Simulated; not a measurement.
# SnNiTh, PBE: a self-consistent calculation at fixed positions

Program: an electronic-structure code (development build), plane waves with its own PAW datasets. The cell matches entry 1523357 of the Crystallography Open Database, at 0.996 times its volume per atom.

## Input

Lengths are in Å, energies in eV and positions fractional. Keys for the starting density, mixing and convergence are left out.

```yaml
crystal:
  lattice:
    - [0.0, 3.267781, 3.267781]
    - [3.267781, 0.0, 3.267781]
    - [3.267781, 3.267781, 0.0]
  atoms:
    - { symbol: Sn, position: [0.0, 0.0, 0.0] }
    - { symbol: Ni, position: [0.25, 0.25, 0.25] }
    - { symbol: Th, position: [0.5, 0.5, 0.5] }
kpoints:
  mp_grid: { grid: [5, 5, 5], shift: [0.0, 0.0, 0.0] }
magnetization:
  spin_polarized: false
scf:
  occupations: { method: fermi_dirac }
  lower_state_search: "off"
hamiltonian:
  pseudopotentials: { kind: paw }
  xc: pbe
basis:
  ecutwfc: 420
```

## Result

- Free energy: -25099.6379 eV per cell, -8366.5460 eV per atom (its zero depends on the PAW datasets)
- Energy extrapolated to zero smearing: -25099.6282 eV per cell
- Valence electrons: 44
- k-points at the start of the run: 10
- Spin: not polarised

Electrons near each atom are the smooth valence density's integral over a sphere (radii in Å: Sn 1.40, Ni 1.38, Th 1.40). The spheres may overlap, only waves up to 11 Å⁻¹ are summed, and the values aren't ionic charges.

| Atom | Electrons |
|---|---|
| Sn 1 | 12.43 |
| Ni 2 | 17.70 |
| Th 3 | 8.62 |

Long-wave Fourier components of the smooth valence density, as the integral over the cell of the density times exp(-iG·r), in electrons:

| h k l | d, Å | Re | Im |
|---|---|---|---|
| 0 1 0 | 3.773 | 4.10 | -15.0 |
| 1 0 0 | 3.773 | 4.10 | -15.0 |
| 0 0 1 | 3.773 | 4.10 | -15.0 |
| 1 1 1 | 3.773 | 4.10 | 15.0 |
| 0 1 1 | 3.268 | -0.95 | 0.00 |
| 1 0 1 | 3.268 | -0.95 | 0.00 |
| 1 1 0 | 3.268 | -0.95 | 0.00 |
| 1 -1 0 | 2.311 | 19.8 | 0.00 |
| 0 1 -1 | 2.311 | 19.8 | 0.00 |
| 1 0 -1 | 2.311 | 19.8 | 0.00 |
| 1 2 1 | 2.311 | 19.8 | 0.00 |
| 2 1 1 | 2.311 | 19.8 | 0.00 |
| 1 1 2 | 2.311 | 19.8 | 0.00 |
| 0 1 2 | 1.970 | 4.12 | 10.2 |

This state isn't known to be the ground state. Spin polarisation was switched off, and a magnetic state may lie much lower.
